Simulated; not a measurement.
# Ni8S8, BLYP: a self-consistent calculation at fixed positions

Program: an electronic-structure code (development build), plane waves with its own PAW datasets. The cell is disordered. It was generated, and needn't be a real material.

## Input

Lengths are in Å, energies in eV and positions fractional. Keys for the starting density, mixing and convergence are left out.

```yaml
crystal:
  lattice:
    - [8.639388, 0.556427, -0.395099]
    - [0.033403, 5.390107, -1.130062]
    - [0.282911, -0.474211, 6.032217]
  atoms:
    - { symbol: Ni, position: [0.250043, 0.053507, 0.475591] }
    - { symbol: Ni, position: [0.867346, 0.110119, 0.434724] }
    - { symbol: Ni, position: [0.715644, 0.952654, 0.751087] }
    - { symbol: Ni, position: [0.798866, 0.689009, 0.057009] }
    - { symbol: Ni, position: [0.37713, 0.707519, 0.097211] }
    - { symbol: Ni, position: [0.280397, 0.531453, 0.448819] }
    - { symbol: Ni, position: [0.052725, 0.415153, 0.759144] }
    - { symbol: Ni, position: [0.036859, 0.897321, 0.724908] }
    - { symbol: S, position: [0.864937, 0.58649, 0.442807] }
    - { symbol: S, position: [0.965063, 0.25652, 0.097151] }
    - { symbol: S, position: [0.425957, 0.86943, 0.745661] }
    - { symbol: S, position: [0.248111, 0.192576, 0.016002] }
    - { symbol: S, position: [0.574005, 0.039976, 0.33848] }
    - { symbol: S, position: [0.578305, 0.587655, 0.411448] }
    - { symbol: S, position: [0.081293, 0.723629, 0.206892] }
    - { symbol: S, position: [0.527039, 0.269207, 0.042784] }
kpoints:
  mp_grid: { grid: [2, 4, 3], shift: [0.0, 0.5, 0.0] }
magnetization:
  spin_polarized: false
scf:
  occupations: { method: cold, width: 0.1059 }
  lower_state_search: "off"
hamiltonian:
  pseudopotentials: { kind: paw }
  xc: blyp
basis:
  ecutwfc: 420
```

## Result

- Free energy: -54028.4414 eV per cell, -3376.7776 eV per atom (its zero depends on the PAW datasets)
- Energy extrapolated to zero smearing: -54028.4542 eV per cell
- Valence electrons: 192
- k-points at the start of the run: 12
- Spin: not polarised

Electrons near each atom are the smooth valence density's integral over a sphere (radii in Å: Ni 1.38, S 1.32). The spheres may overlap, only waves up to 11 Å⁻¹ are summed, and the values aren't ionic charges.

| Atom | Electrons |
|---|---|
| Ni 1 | 17.21 |
| Ni 2 | 17.22 |
| Ni 3 | 17.22 |
| Ni 4 | 17.11 |
| Ni 5 | 17.20 |
| Ni 6 | 17.20 |
| Ni 7 | 17.19 |
| Ni 8 | 17.20 |
| S 9 | 5.23 |
| S 10 | 5.20 |
| S 11 | 5.22 |
| S 12 | 5.13 |
| S 13 | 5.07 |
| S 14 | 5.17 |
| S 15 | 5.14 |
| S 16 | 5.20 |

Long-wave Fourier components of the smooth valence density, as its integral over the cell times exp(-iG·r), in electrons:

| h k l | d, Å | Re | Im |
|---|---|---|---|
| 1 0 0 | 8.638 | 24.6 | -9.11 |
| 0 0 1 | 5.813 | -16.4 | 7.26 |
| 0 1 0 | 5.269 | 16.0 | 22.5 |
| 1 0 1 | 4.865 | -16.8 | 40.3 |
| 1 0 -1 | 4.781 | -3.77 | -7.74 |
| 1 1 0 | 4.668 | -1.17 | 5.89 |
| 0 1 -1 | 4.600 | -20.1 | 2.81 |
| 1 -1 0 | 4.346 | 6.99 | 29.5 |
| 2 0 0 | 4.319 | -19.8 | 20.2 |
| 1 1 -1 | 4.157 | -6.96 | 11.0 |
| 1 -1 1 | 3.970 | -7.10 | -9.06 |
| 2 0 1 | 3.499 | 49.4 | 19.5 |
| 2 1 0 | 3.480 | -21.5 | -14.1 |
| 0 1 1 | 3.451 | -14.9 | 39.7 |

This state isn't known to be the ground state.
